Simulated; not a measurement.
# LaBi2H2, PBE: a self-consistent calculation at fixed positions

Program: an electronic-structure code (development build), plane waves with its own PAW datasets. The cell is a known structure type with other elements put in, at an estimated volume. It was generated, and needn't be a real material.

## Input

Lengths are in Å, energies in eV and positions fractional. Keys for the starting density, mixing and convergence are left out.

```yaml
crystal:
  lattice:
    - [2.30584, 3.99383, 0.0]
    - [-2.30584, 3.99383, 0.0]
    - [0.0, 0.0, 7.46068]
  atoms:
    - { symbol: La, position: [0.0, 0.0, 0.0] }
    - { symbol: Bi, position: [0.6667, 0.6666, 0.24119] }
    - { symbol: Bi, position: [0.3333, 0.3334, 0.75881] }
    - { symbol: H, position: [0.6667, 0.6666, 0.6308] }
    - { symbol: H, position: [0.3333, 0.3334, 0.3692] }
kpoints:
  mp_grid: { grid: [5, 5, 3], shift: [0.0, 0.0, 0.0] }
magnetization:
  spin_polarized: false
scf:
  occupations: { method: methfessel_paxton, width: 0.2965 }
  lower_state_search: "off"
hamiltonian:
  pseudopotentials: { kind: paw }
  xc: pbe
basis:
  ecutwfc: 420
```

## Result

- Free energy: -31072.0156 eV per cell, -6214.4031 eV per atom (its zero depends on the PAW datasets)
- Energy extrapolated to zero smearing: -31072.0038 eV per cell
- Valence electrons: 43
- k-points at the start of the run: 24
- Spin: not polarised

Electrons near each atom are the smooth valence density's integral over a sphere (radii in Å: La 1.40, Bi 1.40, H 0.66). The spheres may overlap, only waves up to 11 Å⁻¹ are summed, and the values aren't ionic charges.

| Atom | Electrons |
|---|---|
| La 1 | 8.26 |
| Bi 2 | 12.82 |
| Bi 3 | 12.82 |
| H 4 | 0.45 |
| H 5 | 0.45 |

Long-wave Fourier components of the smooth valence density, as its integral over the cell times exp(-iG·r), in electrons:

| h k l | d, Å | Re | Im |
|---|---|---|---|
| 0 0 1 | 7.461 | 9.19 | 0.00 |
| 0 1 0 | 3.994 | -5.11 | 0.00 |
| 1 1 0 | 3.994 | -5.10 | 0.00 |
| 1 0 0 | 3.994 | -5.10 | 0.00 |
| 0 0 2 | 3.730 | -13.7 | 0.00 |
| 0 1 1 | 3.521 | 20.0 | 0.00 |
| 0 1 -1 | 3.521 | -9.99 | 0.00 |
| 1 0 1 | 3.521 | 20.0 | 0.00 |
| 1 0 -1 | 3.521 | -9.99 | 0.00 |
| 1 1 1 | 3.521 | -9.99 | 0.00 |
| 1 1 -1 | 3.521 | 20.0 | 0.00 |
| 0 1 2 | 2.726 | 12.8 | 0.00 |
| 0 1 -2 | 2.726 | 8.05 | 0.00 |
| 1 0 2 | 2.726 | 12.8 | 0.00 |

This state isn't known to be the ground state.
